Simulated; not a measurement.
# DyPb3, PBE: a self-consistent calculation at fixed positions

Program: an electronic-structure code (development build), plane waves with its own PAW datasets. The cell is strained, with displaced atoms. It was generated, and needn't be a real material.

## Input

Lengths are in Å, energies in eV and positions fractional. Keys for the starting density, mixing and convergence are left out.

```yaml
crystal:
  lattice:
    - [4.878241, 0.058104, -0.095456]
    - [0.058104, 4.882582, 0.070552]
    - [-0.095456, 0.070552, 4.899852]
  atoms:
    - { symbol: Dy, position: [0.991619, 0.991641, 0.989954] }
    - { symbol: Pb, position: [0.953449, 0.48878, 0.483723] }
    - { symbol: Pb, position: [0.475456, 0.011727, 0.488216] }
    - { symbol: Pb, position: [0.515728, 0.475914, 0.003316] }
kpoints:
  mp_grid: { grid: [4, 4, 4], shift: [0.0, 0.5, 0.0] }
magnetization:
  spin_polarized: true
scf:
  occupations: { method: fermi_dirac, width: 0.0613 }
hamiltonian:
  pseudopotentials: { kind: paw }
  xc: pbe
basis:
  ecutwfc: 420
```

## Result

- Free energy: -46325.8757 eV per cell, -11581.4689 eV per atom (its zero depends on the PAW datasets)
- Energy extrapolated to zero smearing: -46325.8414 eV per cell
- Valence electrons: 62
- k-points at the start of the run: 32
- Spin: collinear
- Total spin moment of the cell: about 4.5 μB

Electrons near each atom are the smooth valence density's integral over a sphere (radii in Å: Dy 1.40, Pb 1.40). The spheres may overlap, only waves up to 11 Å⁻¹ are summed, and the values aren't ionic charges. The spin moments are the program's own, from other spheres that don't overlap.

| Atom | Electrons | Spin moment, μB |
|---|---|---|
| Dy 1 | 17.78 | 4.49 |
| Pb 2 | 12.06 | -0.01 |
| Pb 3 | 12.05 | -0.01 |
| Pb 4 | 12.06 | -0.01 |

Long-wave Fourier components of the smooth valence density, as its integral over the cell times exp(-iG·r), in electrons:

| h k l | d, Å | Re | Im |
|---|---|---|---|
| 0 0 1 | 4.895 | 5.55 | -1.09 |
| 0 1 0 | 4.880 | 5.59 | -2.32 |
| 1 0 0 | 4.874 | 5.19 | 3.36 |
| 1 0 -1 | 3.525 | 5.36 | -0.41 |
| 0 1 1 | 3.508 | 5.07 | 1.94 |
| 1 1 0 | 3.492 | 5.71 | -1.86 |
| 1 -1 0 | 3.407 | 5.32 | -5.83 |
| 0 1 -1 | 3.406 | 5.36 | -0.62 |
| 1 0 1 | 3.388 | 5.53 | 1.24 |
| 1 -1 -1 | 2.862 | 33.1 | -0.43 |
| 1 1 -1 | 2.853 | 33.1 | 2.89 |
| 1 1 1 | 2.833 | 32.1 | 6.47 |
| 1 -1 1 | 2.735 | 31.0 | 3.08 |
| 0 0 2 | 2.448 | 27.9 | 3.14 |

This state isn't known to be the ground state. An open f shell has many self-consistent states, and a run often ends in a higher one.
